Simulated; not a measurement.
# Cd2Te2, r2SCAN: a self-consistent calculation at fixed positions

Program: an electronic-structure code (development build), plane waves with its own PAW datasets. The cell is strained, with displaced atoms. It was generated, and needn't be a real material.

## Input

Lengths are in Å, energies in eV and positions fractional. Keys for the starting density, mixing and convergence are left out.

```yaml
crystal:
  lattice:
    - [-3.466039, 6.615014, 3.181277]
    - [3.09867, -0.107005, 3.027919]
    - [3.11858, 3.197235, -0.126916]
  atoms:
    - { symbol: Cd, position: [0.971973, 0.936341, 0.011121] }
    - { symbol: Cd, position: [0.525101, 0.526635, 0.919716] }
    - { symbol: Te, position: [0.123735, 0.451979, 0.199904] }
    - { symbol: Te, position: [0.620284, 0.887502, 0.26872] }
kpoints:
  mp_grid: { grid: [3, 5, 5], shift: [0.0, 0.5, 0.5] }
magnetization:
  spin_polarized: false
scf:
  occupations: { method: methfessel_paxton, width: 0.1487 }
  lower_state_search: "off"
hamiltonian:
  pseudopotentials: { kind: paw }
  xc: r2scan
basis:
  ecutwfc: 500
```

## Result

- Free energy: -30526.8518 eV per cell, -7631.7130 eV per atom (its zero depends on the PAW datasets)
- Energy extrapolated to zero smearing: -30526.8518 eV per cell
- Valence electrons: 72
- k-points at the start of the run: 38
- Spin: not polarised

Electrons near each atom are the smooth valence density's integral over a sphere (radii in Å: Cd 1.40, Te 1.40). The spheres may overlap, only waves up to 11 Å⁻¹ are summed, and the values aren't ionic charges.

| Atom | Electrons |
|---|---|
| Cd 1 | 18.86 |
| Cd 2 | 18.84 |
| Te 3 | 14.25 |
| Te 4 | 14.33 |

Long-wave Fourier components of the smooth valence density, as its integral over the cell times exp(-iG·r), in electrons:

| h k l | d, Å | Re | Im |
|---|---|---|---|
| 1 0 0 | 7.635 | -0.18 | 5.86 |
| 1 0 1 | 3.913 | 4.54 | -6.53 |
| 2 0 0 | 3.817 | 29.9 | -22.0 |
| 0 1 0 | 3.760 | -3.20 | 12.4 |
| 0 0 1 | 3.733 | 30.6 | -15.4 |
| 0 1 1 | 3.729 | -0.20 | -0.26 |
| 1 -1 0 | 3.692 | 23.4 | 17.6 |
| 1 1 1 | 3.535 | 31.0 | 30.9 |
| 2 0 1 | 3.276 | 7.88 | 3.90 |
| 1 -1 -1 | 3.192 | 6.70 | -12.8 |
| 1 1 0 | 3.124 | 6.27 | 8.02 |
| 2 -1 0 | 3.011 | -2.94 | 2.87 |
| 1 0 -1 | 2.982 | 5.10 | 8.33 |
| 2 1 1 | 2.858 | -2.89 | 7.83 |

This state isn't known to be the ground state.
